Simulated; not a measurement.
# La2Fe2Ge6, r2SCAN: a self-consistent calculation at fixed positions

Program: an electronic-structure code (development build), plane waves with its own PAW datasets. The cell is a slab in vacuum. It was generated, and needn't be a real material.

## Input

Lengths are in Å, energies in eV and positions fractional. Keys for the starting density, mixing and convergence are left out.

```yaml
crystal:
  lattice:
    - [4.380672, 0.0, 0.0]
    - [-0.017239, -4.419644, 0.0]
    - [0.0, 0.0, 22.067091]
  atoms:
    - { symbol: La, position: [0.765057, 0.228731, 0.088203] }
    - { symbol: La, position: [0.281031, 0.710489, 0.326737] }
    - { symbol: Fe, position: [0.269295, 0.667738, 0.026697] }
    - { symbol: Fe, position: [0.828219, 0.247695, 0.232217] }
    - { symbol: Ge, position: [0.339976, 0.65923, 0.136769] }
    - { symbol: Ge, position: [0.772749, 0.242229, 0.357048] }
    - { symbol: Ge, position: [0.338985, 0.145732, 0.205989] }
    - { symbol: Ge, position: [0.752118, 0.757601, 0.432626] }
    - { symbol: Ge, position: [0.774395, 0.692618, 0.202732] }
    - { symbol: Ge, position: [0.213367, 0.245204, 0.433866] }
kpoints:
  mp_grid: { grid: [4, 4, 1], shift: [0.0, 0.5, 0.0] }
magnetization:
  spin_polarized: false
scf:
  occupations: { method: cold, width: 0.0857 }
  lower_state_search: "off"
hamiltonian:
  pseudopotentials: { kind: paw }
  xc: r2scan
basis:
  ecutwfc: 500
```

## Result

- Free energy: -47314.1294 eV per cell, -4731.4129 eV per atom (its zero depends on the PAW datasets)
- Energy extrapolated to zero smearing: -47314.1336 eV per cell
- Valence electrons: 138
- k-points at the start of the run: 8
- Spin: not polarised

Electrons near each atom are the smooth valence density's integral over a sphere (radii in Å: La 1.40, Fe 1.40, Ge 1.40). The spheres may overlap, only waves up to 11 Å⁻¹ are summed, and the values aren't ionic charges.

| Atom | Electrons |
|---|---|
| La 1 | 8.18 |
| La 2 | 8.21 |
| Fe 3 | 15.19 |
| Fe 4 | 16.16 |
| Ge 5 | 13.13 |
| Ge 6 | 12.99 |
| Ge 7 | 13.19 |
| Ge 8 | 12.69 |
| Ge 9 | 13.37 |
| Ge 10 | 12.72 |

Long-wave Fourier components of the smooth valence density, as its integral over the cell times exp(-iG·r), in electrons:

| h k l | d, Å | Re | Im |
|---|---|---|---|
| 0 0 1 | 22.067 | 4.46 | -92.9 |
| 0 0 2 | 11.034 | -11.4 | -4.14 |
| 0 0 3 | 7.356 | -10.7 | -21.2 |
| 0 0 4 | 5.517 | 1.35 | 28.6 |
| 0 1 0 | 4.420 | -9.13 | -2.22 |
| 0 0 5 | 4.413 | 37.9 | -20.4 |
| 1 0 0 | 4.381 | -1.98 | 2.31 |
| 0 1 1 | 4.334 | -19.0 | 18.8 |
| 0 1 -1 | 4.334 | -0.16 | 12.8 |
| 1 0 1 | 4.297 | 2.15 | -15.3 |
| 1 0 -1 | 4.297 | -19.1 | -17.5 |
| 0 1 2 | 4.103 | 5.72 | 23.7 |
| 0 1 -2 | 4.103 | -18.4 | 11.7 |
| 1 0 2 | 4.072 | -11.6 | -10.6 |

This state isn't known to be the ground state.
